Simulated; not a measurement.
# As4Te, HSE06: a self-consistent calculation at fixed positions

Program: an electronic-structure code (development build), plane waves with its own PAW datasets. The cell is a known structure type with other elements put in, then strained and with its atoms displaced. It was generated, and needn't be a real material.

## Input

Lengths are in Å, energies in eV and positions fractional. Keys for the starting density, mixing and convergence are left out.

```yaml
crystal:
  lattice:
    - [3.884597, 4.1434, 0.050548]
    - [3.921149, -4.178209, -0.086894]
    - [0.016319, -0.058767, -3.517951]
  atoms:
    - { symbol: As, position: [0.189243, 0.813369, 0.50567] }
    - { symbol: As, position: [0.812607, 0.186646, 0.499974] }
    - { symbol: Te, position: [0.001256, 0.993686, 0.00792] }
    - { symbol: As, position: [0.282862, 0.281088, 0.993829] }
    - { symbol: As, position: [0.718627, 0.716374, 0.995872] }
kpoints:
  mp_grid: { grid: [2, 2, 3], shift: [0, 0, 0] }
magnetization:
  spin_polarized: false
scf:
  occupations: { method: fermi_dirac }
hamiltonian:
  pseudopotentials: { kind: paw }
  xc: hse06
basis:
  ecutwfc: 420
```

## Result

The hybrid ran on the mesh above. Its free energy and density were then corrected to a 3×3×5 mesh, by adding the change that a PBE run showed between the two meshes.

- Free energy: -26401.8216 eV per cell, -5280.3643 eV per atom (its zero depends on the PAW datasets)
- Valence electrons: 76
- k-points at the start of the run: 8
- Spin: not polarised

Electrons near each atom are the smooth valence density's integral over a sphere (radii in Å: As 1.40, Te 1.40). The spheres may overlap, only waves up to 11 Å⁻¹ are summed, and the values aren't ionic charges.

| Atom | Electrons |
|---|---|
| As 1 | 14.35 |
| As 2 | 14.26 |
| Te 3 | 15.31 |
| As 4 | 14.04 |
| As 5 | 14.09 |

Long-wave Fourier components of the smooth valence density, as its integral over the cell times exp(-iG·r), in electrons:

| h k l | d, Å | Re | Im |
|---|---|---|---|
| 0 1 0 | 5.716 | 18.2 | 0.50 |
| 1 0 0 | 5.667 | 18.0 | -0.14 |
| 1 -1 0 | 4.159 | 18.5 | -0.76 |
| 1 1 0 | 3.903 | 13.1 | 0.15 |
| 0 0 1 | 3.516 | 10.4 | 0.58 |
| 0 1 1 | 3.035 | -2.65 | -0.12 |
| 1 0 -1 | 3.010 | -2.68 | 0.47 |
| 1 0 1 | 2.967 | -1.80 | -0.46 |
| 0 1 -1 | 2.957 | -2.29 | 0.79 |
| 0 2 0 | 2.858 | -22.4 | 0.43 |
| 2 0 0 | 2.834 | -22.5 | 0.18 |
| 1 -1 -1 | 2.730 | 40.2 | -0.66 |
| 1 -1 1 | 2.642 | 39.7 | -0.76 |
| 1 1 1 | 2.624 | -26.8 | -0.32 |

This state isn't known to be the ground state.
